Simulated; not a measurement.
# EuRe2, r2SCAN: a self-consistent calculation at fixed positions

Program: an electronic-structure code (development build), plane waves with its own PAW datasets. The cell is a known structure type with other elements put in, at an estimated volume. It was generated, and needn't be a real material.

## Input

Lengths are in Å, energies in eV and positions fractional. Keys for the starting density, mixing and convergence are left out.

```yaml
crystal:
  lattice:
    - [0.0, 3.692778, 0.0]
    - [3.692778, 0.0, 0.0]
    - [1.846389, 1.846389, -4.497485]
  atoms:
    - { symbol: Eu, position: [0.0, 0.0, 0.0] }
    - { symbol: Re, position: [0.333, 0.333, 0.334] }
    - { symbol: Re, position: [0.667, 0.667, 0.666] }
kpoints:
  mp_grid: { grid: [5, 5, 4], shift: [0.0, 0.0, 0.0] }
magnetization:
  spin_polarized: false
scf:
  occupations: { method: fermi_dirac }
hamiltonian:
  pseudopotentials: { kind: paw }
  xc: r2scan
basis:
  ecutwfc: 500
```

## Result

- Free energy: -30531.5020 eV per cell, -10177.1673 eV per atom (its zero depends on the PAW datasets)
- Energy extrapolated to zero smearing: -30531.4306 eV per cell
- Valence electrons: 47
- k-points at the start of the run: 51 (the crystal's symmetry wasn't imposed)
- Spin: not polarised

Electrons near each atom are the smooth valence density's integral over a sphere (radii in Å: Eu 1.40, Re 1.40). The spheres may overlap, only waves up to 11 Å⁻¹ are summed, and the values aren't ionic charges.

| Atom | Electrons |
|---|---|
| Eu 1 | 14.99 |
| Re 2 | 13.37 |
| Re 3 | 13.37 |

Long-wave Fourier components of the smooth valence density, as its integral over the cell times exp(-iG·r), in electrons:

| h k l | d, Å | Re | Im |
|---|---|---|---|
| 0 0 1 | 4.497 | 1.41 | 0.00 |
| 0 1 0 | 3.416 | 1.40 | 0.00 |
| 0 1 1 | 3.416 | 1.40 | 0.00 |
| 1 0 0 | 3.416 | 1.39 | 0.00 |
| 1 0 1 | 3.416 | 1.39 | 0.00 |
| 1 1 1 | 2.611 | 22.1 | 0.00 |
| 1 -1 0 | 2.611 | 22.1 | 0.00 |
| 0 1 2 | 2.328 | 18.9 | 0.00 |
| 0 1 -1 | 2.328 | 18.9 | 0.00 |
| 1 0 2 | 2.328 | 18.9 | 0.00 |
| 1 0 -1 | 2.328 | 18.9 | 0.00 |
| 1 1 0 | 2.258 | 1.36 | 0.00 |
| 1 1 2 | 2.258 | 1.37 | 0.00 |
| 1 -1 1 | 2.258 | 1.37 | 0.00 |

This state isn't known to be the ground state.
